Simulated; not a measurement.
# YHg2, HSE06 with spin-orbit coupling: a self-consistent calculation at fixed positions

Program: an electronic-structure code (development build), plane waves with its own PAW datasets. The cell is strained, with displaced atoms. It was generated, and needn't be a real material.

## Input

Lengths are in Å, energies in eV and positions fractional. Keys for the starting density, mixing and convergence are left out.

```yaml
crystal:
  lattice:
    - [4.720052, -0.013461, -0.031549]
    - [-2.371684, 4.036914, -0.00603]
    - [-0.023383, -0.01866, 3.533848]
  atoms:
    - { symbol: "Y", position: [0.999248, 0.00587, 0.013266] }
    - { symbol: Hg, position: [0.31528, 0.673976, 0.478254] }
    - { symbol: Hg, position: [0.733913, 0.352762, 0.526093] }
kpoints:
  mp_grid: { grid: [3, 3, 3], shift: [0, 0, 0] }
magnetization:
  noncollinear: true
  spin_orbit: true
scf:
  occupations: { method: fermi_dirac }
hamiltonian:
  pseudopotentials: { kind: paw_fr }
  xc: hse06
basis:
  ecutwfc: 420
```

## Result

The hybrid ran on the mesh above. Its free energy and density were then corrected to a 5×5×5 mesh, by adding the change that a PBE run showed between the two meshes.

- Free energy: -31515.0331 eV per cell, -10505.0110 eV per atom (its zero depends on the PAW datasets)
- Valence electrons: 51
- k-points at the start of the run: 14
- Spin: spinor wavefunctions, with every site's spin moment under 0.01 μB

Electrons near each atom are the smooth valence density's integral over a sphere (radii in Å: Y 1.40, Hg 1.40). The spheres may overlap, only waves up to 11 Å⁻¹ are summed, and the values aren't ionic charges.

| Atom | Electrons |
|---|---|
| Y 1 | 8.78 |
| Hg 2 | 18.93 |
| Hg 3 | 18.94 |

Long-wave Fourier components of the smooth valence density, as its integral over the cell times exp(-iG·r), in electrons:

| h k l | d, Å | Re | Im |
|---|---|---|---|
| 1 -1 0 | 4.083 | -14.0 | 1.78 |
| 1 0 0 | 4.062 | -0.73 | 1.24 |
| 0 1 0 | 4.030 | -9.29 | 1.11 |
| 0 0 1 | 3.534 | -21.8 | -0.14 |
| 1 0 -1 | 2.689 | 13.3 | -0.85 |
| 1 -1 -1 | 2.680 | 17.2 | -0.17 |
| 0 1 -1 | 2.671 | 13.4 | -0.42 |
| 1 -1 1 | 2.664 | 21.9 | -1.67 |
| 1 0 1 | 2.644 | 6.69 | -0.74 |
| 0 1 1 | 2.643 | 18.8 | -1.95 |
| 2 -1 0 | 2.360 | 20.3 | -3.62 |
| 1 -2 0 | 2.341 | 22.5 | 0.54 |
| 1 1 0 | 2.329 | 21.4 | -4.41 |
| 2 -2 0 | 2.042 | 1.97 | 0.38 |

This state isn't known to be the ground state.
